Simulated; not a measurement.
# La2Bi2, a composed functional: a self-consistent calculation at fixed positions

Program: an electronic-structure code (development build), plane waves with its own PAW datasets. The cell is strained, with displaced atoms. It was generated, and needn't be a real material.

## Input

Lengths are in Å, energies in eV and positions fractional. Keys for the starting density, mixing and convergence are left out.

```yaml
crystal:
  lattice:
    - [-3.252278, 6.69906, 3.431564]
    - [3.212484, 0.054075, 3.283619]
    - [3.222996, 3.313107, 0.043563]
  atoms:
    - { symbol: La, position: [0.969169, 0.036568, 0.997538] }
    - { symbol: La, position: [0.512119, 0.495784, 0.035646] }
    - { symbol: Bi, position: [0.271366, 0.71445, 0.529623] }
    - { symbol: Bi, position: [0.765545, 0.213819, 0.489956] }
kpoints:
  mp_grid: { grid: [3, 5, 5], shift: [0.5, 0.0, 0.0] }
magnetization:
  spin_polarized: false
scf:
  occupations: { method: fermi_dirac }
  lower_state_search: "off"
hamiltonian:
  pseudopotentials: { kind: paw }
  xc: { exchange: r2scan, correlation: pbe }
basis:
  ecutwfc: 500
```

## Result

- Free energy: -37350.7509 eV per cell, -9337.6877 eV per atom (its zero depends on the PAW datasets)
- Energy extrapolated to zero smearing: -37350.7468 eV per cell
- Valence electrons: 52
- k-points at the start of the run: 38
- Spin: not polarised

Electrons near each atom are the smooth valence density's integral over a sphere (radii in Å: La 1.40, Bi 1.40). The spheres may overlap, only waves up to 11 Å⁻¹ are summed, and the values aren't ionic charges.

| Atom | Electrons |
|---|---|
| La 1 | 8.21 |
| La 2 | 8.17 |
| Bi 3 | 13.04 |
| Bi 4 | 13.22 |

Long-wave Fourier components of the smooth valence density, as its integral over the cell times exp(-iG·r), in electrons:

| h k l | d, Å | Re | Im |
|---|---|---|---|
| 1 0 0 | 7.695 | -0.64 | 2.44 |
| 1 0 1 | 3.950 | 3.01 | 2.40 |
| 0 1 0 | 3.924 | -0.09 | -1.49 |
| 0 1 1 | 3.909 | -2.57 | -0.49 |
| 2 0 0 | 3.848 | -8.81 | 5.90 |
| 1 1 1 | 3.816 | -8.83 | -2.58 |
| 0 0 1 | 3.752 | -8.73 | 0.07 |
| 1 -1 0 | 3.736 | -8.17 | 8.28 |
| 2 0 1 | 3.316 | 25.2 | -4.95 |
| 1 1 0 | 3.297 | 26.6 | 1.54 |
| 1 -1 -1 | 3.228 | 24.7 | -2.50 |
| 2 1 1 | 3.076 | 2.82 | 1.94 |
| 1 0 -1 | 2.991 | -1.70 | 0.17 |
| 2 -1 0 | 2.986 | -0.18 | 2.73 |

This state isn't known to be the ground state.
